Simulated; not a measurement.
# Ti2O4, r2SCAN +U: a self-consistent calculation at fixed positions

Program: an electronic-structure code (development build), plane waves with its own PAW datasets. The cell is strained, with displaced atoms. It was generated, and needn't be a real material.

## Input

Lengths are in Å, energies in eV and positions fractional. Keys for the starting density, mixing and convergence are left out.

```yaml
crystal:
  lattice:
    - [-1.88190249, 1.76194737, 4.6919223]
    - [1.91572877, -1.85339587, 4.74171606]
    - [1.9249527, 1.89644608, -4.72827091]
  atoms:
    - { symbol: Ti, position: [0.0059288, 0.0012382, 0.00350781], spin: 1.0 }
    - { symbol: Ti, position: [0.76364212, 0.28348653, 0.52755085], spin: 1.0 }
    - { symbol: O, position: [0.14156272, 0.16288498, 0.97893286] }
    - { symbol: O, position: [0.92495096, 0.40701189, 0.47314895] }
    - { symbol: O, position: [0.54995037, 0.05595117, 0.46682091] }
    - { symbol: O, position: [0.7899417, 0.78971896, 0.95775246] }
kpoints:
  mp_grid: { grid: [5, 5, 7], shift: [0.5, 0.5, 0.0] }
magnetization:
  spin_polarized: true
scf:
  occupations: { method: fermi_dirac }
hamiltonian:
  pseudopotentials: { kind: paw }
  xc: r2scan
  hubbard:
    projectors: all-electron-ortho-atomic
    sites: [{ species: Ti, l: d, u_eff: 4.04 }]
basis:
  ecutwfc: 500
```

## Result

- Free energy: -7279.6594 eV per cell, -1213.2766 eV per atom (its zero depends on the PAW datasets)
- Energy extrapolated to zero smearing: -7279.6594 eV per cell
- Valence electrons: 48
- k-points at the start of the run: 88
- Spin: collinear, with every site's spin moment under 0.01 μB

Electrons near each atom are the smooth valence density's integral over a sphere (radii in Å: Ti 1.40, O 0.95). The spheres may overlap, only waves up to 11 Å⁻¹ are summed, and the values aren't ionic charges.

| Atom | Electrons |
|---|---|
| Ti 1 | 13.60 |
| Ti 2 | 13.09 |
| O 3 | 6.17 |
| O 4 | 6.04 |
| O 5 | 5.98 |
| O 6 | 5.95 |

Long-wave Fourier components of the smooth valence density, as its integral over the cell times exp(-iG·r), in electrons:

| h k l | d, Å | Re | Im |
|---|---|---|---|
| 1 1 -1 | 4.716 | 0.63 | -0.13 |
| 0 1 0 | 3.566 | 10.7 | -11.7 |
| 1 0 -1 | 3.547 | 13.4 | -11.9 |
| 0 1 -1 | 3.433 | 12.8 | 12.4 |
| 1 0 0 | 3.387 | 12.3 | 12.2 |
| 0 0 1 | 2.679 | 0.06 | 1.06 |
| 1 -1 0 | 2.618 | 0.04 | -0.14 |
| 1 2 -1 | 2.442 | 1.63 | -4.54 |
| 2 1 -2 | 2.424 | -2.25 | -3.16 |
| 1 2 -2 | 2.408 | -2.18 | 0.90 |
| 2 1 -1 | 2.361 | -3.09 | -1.49 |
| 2 2 -2 | 2.358 | 7.73 | -2.35 |
| 1 1 -2 | 2.339 | 2.88 | 1.28 |
| 1 1 0 | 2.320 | 1.88 | -4.63 |

This state isn't known to be the ground state.
